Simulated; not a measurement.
# BSb2Ru6, r2SCAN: a self-consistent calculation at fixed positions

Program: an electronic-structure code (development build), plane waves with its own PAW datasets. The cell is a known structure type with other elements put in, at an estimated volume. It was generated, and needn't be a real material.

## Input

Lengths are in Å, energies in eV and positions fractional. Keys for the starting density, mixing and convergence are left out.

```yaml
crystal:
  lattice:
    - [6.95677045, 0.0, 0.0]
    - [-3.47838573, 6.02474608, 0.0]
    - [0.0, 0.0, 3.29891111]
  atoms:
    - { symbol: B, position: [0.0, 0.0, 0.5] }
    - { symbol: Sb, position: [0.3333, 0.6667, 0.0] }
    - { symbol: Sb, position: [0.6667, 0.3333, 0.0] }
    - { symbol: Ru, position: [0.608, 0.0, 0.5] }
    - { symbol: Ru, position: [0.392, 0.392, 0.5] }
    - { symbol: Ru, position: [0.0, 0.608, 0.5] }
    - { symbol: Ru, position: [0.247, 0.0, 0.0] }
    - { symbol: Ru, position: [0.753, 0.753, 0.0] }
    - { symbol: Ru, position: [0.0, 0.247, 0.0] }
kpoints:
  mp_grid: { grid: [3, 3, 6], shift: [0.0, 0.0, 0.0] }
magnetization:
  spin_polarized: false
scf:
  occupations: { method: fermi_dirac, width: 0.0277 }
  lower_state_search: "off"
hamiltonian:
  pseudopotentials: { kind: paw }
  xc: r2scan
basis:
  ecutwfc: 500
```

## Result

- Free energy: -48495.5978 eV per cell, -5388.3998 eV per atom (its zero depends on the PAW datasets)
- Energy extrapolated to zero smearing: -48495.5815 eV per cell
- Valence electrons: 129
- k-points at the start of the run: 16
- Spin: not polarised

Electrons near each atom are the smooth valence density's integral over a sphere (radii in Å: B 1.15, Sb 1.40, Ru 1.40). The spheres may overlap, only waves up to 11 Å⁻¹ are summed, and the values aren't ionic charges.

| Atom | Electrons |
|---|---|
| B 1 | 2.60 |
| Sb 2 | 13.48 |
| Sb 3 | 13.48 |
| Ru 4 | 15.16 |
| Ru 5 | 15.16 |
| Ru 6 | 15.16 |
| Ru 7 | 15.12 |
| Ru 8 | 15.11 |
| Ru 9 | 15.12 |

Long-wave Fourier components of the smooth valence density, as its integral over the cell times exp(-iG·r), in electrons:

| h k l | d, Å | Re | Im |
|---|---|---|---|
| 0 1 0 | 6.025 | -3.65 | 0.00 |
| 1 0 0 | 6.025 | -3.65 | 0.00 |
| 1 -1 0 | 6.025 | -3.66 | 0.00 |
| 1 1 0 | 3.478 | -3.77 | 2.98 |
| 1 -2 0 | 3.478 | -3.77 | 2.98 |
| 2 -1 0 | 3.478 | -3.77 | -2.98 |
| 0 0 1 | 3.299 | 17.3 | 0.00 |
| 0 2 0 | 3.012 | -3.45 | 0.00 |
| 2 0 0 | 3.012 | -3.45 | 0.00 |
| 2 -2 0 | 3.012 | -3.43 | 0.00 |
| 0 1 1 | 2.893 | 5.08 | 0.00 |
| 0 1 -1 | 2.893 | 5.08 | 0.00 |
| 1 0 1 | 2.893 | 5.08 | 0.00 |
| 1 0 -1 | 2.893 | 5.08 | 0.00 |

This state isn't known to be the ground state.
